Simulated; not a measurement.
# PbO6Li8, r2SCAN: a self-consistent calculation at fixed positions

Program: an electronic-structure code (development build), plane waves with its own PAW datasets. The cell is a slab in vacuum. It was generated, and needn't be a real material.

## Input

Lengths are in Å, energies in eV and positions fractional. Keys for the starting density, mixing and convergence are left out.

```yaml
crystal:
  lattice:
    - [5.598785, 0.0, 0.0]
    - [-0.029544, -6.077043, 0.0]
    - [0.0, 0.0, 16.848677]
  atoms:
    - { symbol: Pb, position: [0.840942, 0.853684, 0.082517] }
    - { symbol: O, position: [0.137562, 0.040879, 0.123003] }
    - { symbol: O, position: [0.673161, 0.89352, 0.207236] }
    - { symbol: O, position: [0.661571, 0.168959, 0.043085] }
    - { symbol: O, position: [0.503926, 0.665216, 0.046139] }
    - { symbol: O, position: [0.476402, 0.39675, 0.207786] }
    - { symbol: O, position: [0.994905, 0.531899, 0.119255] }
    - { symbol: Li, position: [0.323989, 0.028366, 0.009015] }
    - { symbol: Li, position: [0.332825, 0.670604, 0.153372] }
    - { symbol: Li, position: [0.021495, 0.960979, 0.226155] }
    - { symbol: Li, position: [0.472439, 0.109617, 0.143359] }
    - { symbol: Li, position: [0.979793, 0.265548, 0.053699] }
    - { symbol: Li, position: [0.126843, 0.325491, 0.181086] }
    - { symbol: Li, position: [0.193758, 0.612909, 0.022359] }
    - { symbol: Li, position: [0.651945, 0.445332, 0.117387] }
kpoints:
  mp_grid: { grid: [3, 3, 1], shift: [0.0, 0.5, 0.0] }
magnetization:
  spin_polarized: false
scf:
  occupations: { method: fermi_dirac }
  lower_state_search: "off"
hamiltonian:
  pseudopotentials: { kind: paw }
  xc: r2scan
basis:
  ecutwfc: 500
```

## Result

- Free energy: -16975.9289 eV per cell, -1131.7286 eV per atom (its zero depends on the PAW datasets)
- Energy extrapolated to zero smearing: -16975.8284 eV per cell
- Valence electrons: 74
- k-points at the start of the run: 5
- Spin: not polarised

Electrons near each atom are the smooth valence density's integral over a sphere (radii in Å: Pb 1.40, O 0.95, Li 1.40). The spheres may overlap, only waves up to 11 Å⁻¹ are summed, and the values aren't ionic charges.

| Atom | Electrons |
|---|---|
| Pb 1 | 12.14 |
| O 2 | 5.72 |
| O 3 | 5.51 |
| O 4 | 5.61 |
| O 5 | 5.61 |
| O 6 | 5.51 |
| O 7 | 5.69 |
| Li 8 | 2.62 |
| Li 9 | 3.06 |
| Li 10 | 2.99 |
| Li 11 | 3.55 |
| Li 12 | 3.60 |
| Li 13 | 3.60 |
| Li 14 | 3.35 |
| Li 15 | 3.85 |

Long-wave Fourier components of the smooth valence density, as its integral over the cell times exp(-iG·r), in electrons:

| h k l | d, Å | Re | Im |
|---|---|---|---|
| 0 0 1 | 16.849 | 50.9 | -43.8 |
| 0 0 2 | 8.424 | 8.49 | -48.6 |
| 0 1 0 | 6.077 | 6.42 | 5.77 |
| 0 1 1 | 5.717 | 6.98 | 2.12 |
| 0 1 -1 | 5.717 | 2.38 | 8.44 |
| 0 0 3 | 5.616 | -11.5 | -24.9 |
| 1 0 0 | 5.599 | -1.05 | 8.36 |
| 1 0 1 | 5.313 | 5.37 | 6.96 |
| 1 0 -1 | 5.313 | -3.17 | 6.00 |
| 0 1 2 | 4.928 | 6.18 | 0.50 |
| 0 1 -2 | 4.928 | -2.39 | 7.18 |
| 1 0 2 | 4.663 | 7.84 | -0.70 |
| 1 0 -2 | 4.663 | -3.07 | 7.76 |
| 0 0 4 | 4.212 | -5.54 | -8.45 |

This state isn't known to be the ground state.
